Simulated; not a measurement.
# Yb4Pd2Si6, PBE: a self-consistent calculation at fixed positions

Program: an electronic-structure code (development build), plane waves with its own PAW datasets. The cell is a known structure type with other elements put in, at an estimated volume. It was generated, and needn't be a real material.

## Input

Lengths are in Å, energies in eV and positions fractional. Keys for the starting density, mixing and convergence are left out.

```yaml
crystal:
  lattice:
    - [3.988265, 6.907875, 0.0]
    - [-3.988265, 6.907875, 0.0]
    - [0.0, 0.0, 4.179461]
  atoms:
    - { symbol: Yb, position: [0.5, 0.5, 0.0] }
    - { symbol: Yb, position: [0.5, 0.0, 0.0] }
    - { symbol: Yb, position: [0.0, 0.5, 0.0] }
    - { symbol: Pd, position: [0.3333, 0.3334, 0.5] }
    - { symbol: Pd, position: [0.6666, 0.6667, 0.5] }
    - { symbol: Si, position: [0.16376, 0.16376, 0.5] }
    - { symbol: Si, position: [0.83624, 0.32752, 0.5] }
    - { symbol: Si, position: [0.67248, 0.16376, 0.5] }
    - { symbol: Si, position: [0.83624, 0.83624, 0.5] }
    - { symbol: Si, position: [0.16376, 0.67248, 0.5] }
    - { symbol: Si, position: [0.32752, 0.83624, 0.5] }
    - { symbol: Yb, position: [0.0, 0.0, 0.0] }
kpoints:
  mp_grid: { grid: [3, 3, 4], shift: [0.0, 0.0, 0.0] }
magnetization:
  spin_polarized: false
scf:
  occupations: { method: fermi_dirac }
  lower_state_search: "off"
hamiltonian:
  pseudopotentials: { kind: paw }
  xc: pbe
basis:
  ecutwfc: 420
```

## Result

- Free energy: -72949.5258 eV per cell, -6079.1272 eV per atom (its zero depends on the PAW datasets)
- Energy extrapolated to zero smearing: -72949.2576 eV per cell
- Valence electrons: 156
- k-points at the start of the run: 12
- Spin: not polarised

Electrons near each atom are the smooth valence density's integral over a sphere (radii in Å: Yb 1.40, Pd 1.40, Si 1.40). The spheres may overlap, only waves up to 11 Å⁻¹ are summed, and the values aren't ionic charges.

| Atom | Electrons |
|---|---|
| Yb 1 | 22.01 |
| Yb 2 | 22.01 |
| Yb 3 | 22.01 |
| Pd 4 | 17.65 |
| Pd 5 | 17.65 |
| Si 6 | 3.76 |
| Si 7 | 3.76 |
| Si 8 | 3.76 |
| Si 9 | 3.76 |
| Si 10 | 3.76 |
| Si 11 | 3.76 |
| Yb 12 | 22.07 |

Long-wave Fourier components of the smooth valence density, as its integral over the cell times exp(-iG·r), in electrons:

| h k l | d, Å | Re | Im |
|---|---|---|---|
| 0 1 0 | 6.908 | -12.9 | 0.01 |
| 1 0 0 | 6.908 | -12.9 | -0.01 |
| 1 1 0 | 6.908 | -12.9 | 0.00 |
| 0 0 1 | 4.179 | 35.7 | 0.00 |
| 1 -1 0 | 3.988 | 23.9 | 0.02 |
| 1 2 0 | 3.988 | 23.9 | -0.01 |
| 2 1 0 | 3.988 | 23.9 | 0.01 |
| 0 1 1 | 3.576 | 11.3 | 0.00 |
| 0 1 -1 | 3.576 | 11.3 | 0.00 |
| 1 0 1 | 3.576 | 11.3 | 0.00 |
| 1 0 -1 | 3.576 | 11.3 | 0.00 |
| 1 1 1 | 3.576 | 11.3 | 0.00 |
| 1 1 -1 | 3.576 | 11.3 | 0.00 |
| 0 2 0 | 3.454 | 53.3 | 0.01 |

This state isn't known to be the ground state.
